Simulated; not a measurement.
# Au6Sn2, a composed functional: a self-consistent calculation at fixed positions

Program: an electronic-structure code (development build), plane waves with its own PAW datasets. The cell is a known structure type with other elements put in, then strained and with its atoms displaced. It was generated, and needn't be a real material.

## Input

Lengths are in Å, energies in eV and positions fractional. Keys for the starting density, mixing and convergence are left out.

```yaml
crystal:
  lattice:
    - [5.793391, 0.072355, 0.020482]
    - [0.05856, 4.703312, -0.073408]
    - [0.018051, -0.079935, 4.94804]
  atoms:
    - { symbol: Au, position: [0.03816, 0.529781, 0.670519] }
    - { symbol: Au, position: [0.506622, 0.014364, 0.351655] }
    - { symbol: Sn, position: [0.00722, 0.012977, 0.317182] }
    - { symbol: Sn, position: [0.501048, 0.489282, 0.673683] }
    - { symbol: Au, position: [0.241781, 0.075118, 0.838288] }
    - { symbol: Au, position: [0.728885, 0.0128, 0.848178] }
    - { symbol: Au, position: [0.751197, 0.494995, 0.192407] }
    - { symbol: Au, position: [0.240563, 0.475754, 0.15235] }
kpoints:
  mp_grid: { grid: [3, 4, 4], shift: [0.0, 0.5, 0.5] }
magnetization:
  spin_polarized: false
scf:
  occupations: { method: fermi_dirac }
  lower_state_search: "off"
hamiltonian:
  pseudopotentials: { kind: paw }
  xc:
    exchange: { pbe: { weight: 1.0, kappa: 0.914, mu: 0.1483 } }
    correlation: lda
basis:
  ecutwfc: 420
```

## Result

- Free energy: -90802.4742 eV per cell, -11350.3093 eV per atom (its zero depends on the PAW datasets)
- Energy extrapolated to zero smearing: -90802.4381 eV per cell
- Valence electrons: 142
- k-points at the start of the run: 24
- Spin: not polarised

Electrons near each atom are the smooth valence density's integral over a sphere (radii in Å: Au 1.40, Sn 1.40). The spheres may overlap, only waves up to 11 Å⁻¹ are summed, and the values aren't ionic charges.

| Atom | Electrons |
|---|---|
| Au 1 | 18.09 |
| Au 2 | 18.06 |
| Sn 3 | 12.44 |
| Sn 4 | 12.51 |
| Au 5 | 18.28 |
| Au 6 | 18.03 |
| Au 7 | 18.04 |
| Au 8 | 18.23 |

Long-wave Fourier components of the smooth valence density, as its integral over the cell times exp(-iG·r), in electrons:

| h k l | d, Å | Re | Im |
|---|---|---|---|
| 1 0 0 | 5.792 | -0.70 | -3.77 |
| 0 0 1 | 4.946 | 5.43 | -0.46 |
| 0 1 0 | 4.700 | -1.35 | -11.2 |
| 1 0 1 | 3.776 | 7.24 | 2.89 |
| 1 0 -1 | 3.747 | -2.96 | -4.91 |
| 1 1 0 | 3.695 | -15.9 | 7.71 |
| 1 -1 0 | 3.606 | -3.60 | 1.17 |
| 0 1 -1 | 3.463 | -0.22 | -10.3 |
| 0 1 1 | 3.354 | 1.13 | 0.41 |
| 1 1 -1 | 2.989 | 7.24 | 3.53 |
| 1 -1 1 | 2.955 | 5.22 | 5.40 |
| 1 1 1 | 2.932 | -5.55 | -2.44 |
| 2 0 0 | 2.896 | -7.78 | -12.4 |
| 1 -1 -1 | 2.874 | 9.63 | 2.56 |

This state isn't known to be the ground state.
